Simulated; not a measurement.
# Cr4Ge8, LDA: a self-consistent calculation at fixed positions

Program: an electronic-structure code (development build), plane waves with its own PAW datasets. The cell is a known structure type with other elements put in, then strained and with its atoms displaced. It was generated, and needn't be a real material.

## Input

Lengths are in Å, energies in eV and positions fractional. Keys for the starting density, mixing and convergence are left out.

```yaml
crystal:
  lattice:
    - [0.213436, 4.912636, -0.023868]
    - [-0.307097, -2.496956, 8.395248]
    - [4.453648, 2.641815, -0.114217]
  atoms:
    - { symbol: Cr, position: [0.135921, 0.259175, 0.987263] }
    - { symbol: Cr, position: [0.889014, 0.754715, 0.996511] }
    - { symbol: Cr, position: [0.086486, 0.252094, 0.533867] }
    - { symbol: Cr, position: [0.338111, 0.757606, 0.511002] }
    - { symbol: Ge, position: [0.459064, 0.838227, 0.991116] }
    - { symbol: Ge, position: [0.600261, 0.177233, 0.010337] }
    - { symbol: Ge, position: [0.877974, 0.657238, 0.478467] }
    - { symbol: Ge, position: [0.644814, 0.320469, 0.493767] }
    - { symbol: Ge, position: [0.831055, 0.984752, 0.324819] }
    - { symbol: Ge, position: [0.150703, 0.003292, 0.715302] }
    - { symbol: Ge, position: [0.408395, 0.504414, 0.150849] }
    - { symbol: Ge, position: [0.087304, 0.506399, 0.841912] }
kpoints:
  mp_grid: { grid: [5, 2, 4], shift: [0.5, 0.5, 0.5] }
magnetization:
  spin_polarized: false
scf:
  occupations: { method: fermi_dirac }
  lower_state_search: "off"
hamiltonian:
  pseudopotentials: { kind: paw }
  xc: lda
basis:
  ecutwfc: 420
```

## Result

- Free energy: -47017.0603 eV per cell, -3918.0884 eV per atom (its zero depends on the PAW datasets)
- Energy extrapolated to zero smearing: -47016.9094 eV per cell
- Valence electrons: 168
- k-points at the start of the run: 20
- Spin: not polarised

Electrons near each atom are the smooth valence density's integral over a sphere (radii in Å: Cr 1.40, Ge 1.40). The spheres may overlap, only waves up to 11 Å⁻¹ are summed, and the values aren't ionic charges.

| Atom | Electrons |
|---|---|
| Cr 1 | 13.97 |
| Cr 2 | 14.11 |
| Cr 3 | 13.82 |
| Cr 4 | 14.07 |
| Ge 5 | 13.03 |
| Ge 6 | 13.16 |
| Ge 7 | 13.10 |
| Ge 8 | 13.19 |
| Ge 9 | 13.12 |
| Ge 10 | 13.20 |
| Ge 11 | 13.08 |
| Ge 12 | 13.13 |

Long-wave Fourier components of the smooth valence density, as its integral over the cell times exp(-iG·r), in electrons:

| h k l | d, Å | Re | Im |
|---|---|---|---|
| 0 1 0 | 8.376 | -0.10 | 0.36 |
| 0 0 1 | 4.331 | 5.57 | 3.55 |
| 1 -1 1 | 4.315 | 12.6 | -0.91 |
| 1 0 1 | 4.251 | 9.30 | 10.8 |
| 0 2 0 | 4.188 | -23.5 | 3.03 |
| 1 0 0 | 4.013 | 13.0 | -7.33 |
| 1 -1 0 | 3.982 | 2.69 | 7.88 |
| 0 1 -1 | 3.923 | -2.02 | -1.54 |
| 0 1 1 | 3.776 | 3.86 | 1.76 |
| 1 -2 1 | 3.522 | -2.49 | -13.0 |
| 1 1 1 | 3.421 | -1.13 | 2.66 |
| 1 1 0 | 3.340 | -2.31 | 4.18 |
| 1 -2 0 | 3.287 | -2.20 | 6.47 |
| 0 2 -1 | 3.084 | 3.92 | 2.95 |

This state isn't known to be the ground state.
